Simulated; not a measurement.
# Rh3BLu, PBE: a self-consistent calculation at fixed positions

Program: an electronic-structure code (development build), plane waves with its own PAW datasets. The cell matches entry 1511230 of the Crystallography Open Database, at 1.012 times its volume per atom.

## Input

Lengths are in Å, energies in eV and positions fractional. Keys for the starting density, mixing and convergence are left out.

```yaml
crystal:
  lattice:
    - [4.153402, 0.0, 0.0]
    - [0.0, 4.153402, 0.0]
    - [0.0, 0.0, 4.153402]
  atoms:
    - { symbol: Rh, position: [0.0, 0.5, 0.5] }
    - { symbol: Rh, position: [0.5, 0.0, 0.5] }
    - { symbol: Rh, position: [0.5, 0.5, 0.0] }
    - { symbol: B, position: [0.5, 0.5, 0.5] }
    - { symbol: Lu, position: [0.0, 0.0, 0.0] }
kpoints:
  mp_grid: { grid: [4, 4, 4], shift: [0.0, 0.0, 0.0] }
magnetization:
  spin_polarized: false
scf:
  occupations: { method: fermi_dirac }
  lower_state_search: "off"
hamiltonian:
  pseudopotentials: { kind: paw }
  xc: pbe
basis:
  ecutwfc: 420
```

## Result

- Free energy: -34101.0294 eV per cell, -6820.2059 eV per atom (its zero depends on the PAW datasets)
- Energy extrapolated to zero smearing: -34100.9862 eV per cell
- Valence electrons: 79
- k-points at the start of the run: 10
- Spin: not polarised

Electrons near each atom are the smooth valence density's integral over a sphere (radii in Å: Rh 1.40, B 1.15, Lu 1.40). The spheres may overlap, only waves up to 11 Å⁻¹ are summed, and the values aren't ionic charges.

| Atom | Electrons |
|---|---|
| Rh 1 | 16.52 |
| Rh 2 | 16.52 |
| Rh 3 | 16.52 |
| B 4 | 3.50 |
| Lu 5 | 22.98 |

Long-wave Fourier components of the smooth valence density, as its integral over the cell times exp(-iG·r), in electrons:

| h k l | d, Å | Re | Im |
|---|---|---|---|
| 0 0 1 | 4.153 | 4.90 | 0.00 |
| 0 1 0 | 4.153 | 4.90 | 0.00 |
| 1 0 0 | 4.153 | 4.90 | 0.00 |
| 0 1 1 | 2.937 | 7.74 | 0.00 |
| 0 1 -1 | 2.937 | 7.74 | 0.00 |
| 1 0 1 | 2.937 | 7.74 | 0.00 |
| 1 0 -1 | 2.937 | 7.74 | 0.00 |
| 1 1 0 | 2.937 | 7.74 | 0.00 |
| 1 -1 0 | 2.937 | 7.74 | 0.00 |
| 1 1 1 | 2.398 | 39.4 | 0.00 |
| 1 1 -1 | 2.398 | 39.4 | 0.00 |
| 1 -1 1 | 2.398 | 39.4 | 0.00 |
| 1 -1 -1 | 2.398 | 39.4 | 0.00 |
| 0 0 2 | 2.077 | 34.7 | 0.00 |

This state isn't known to be the ground state.
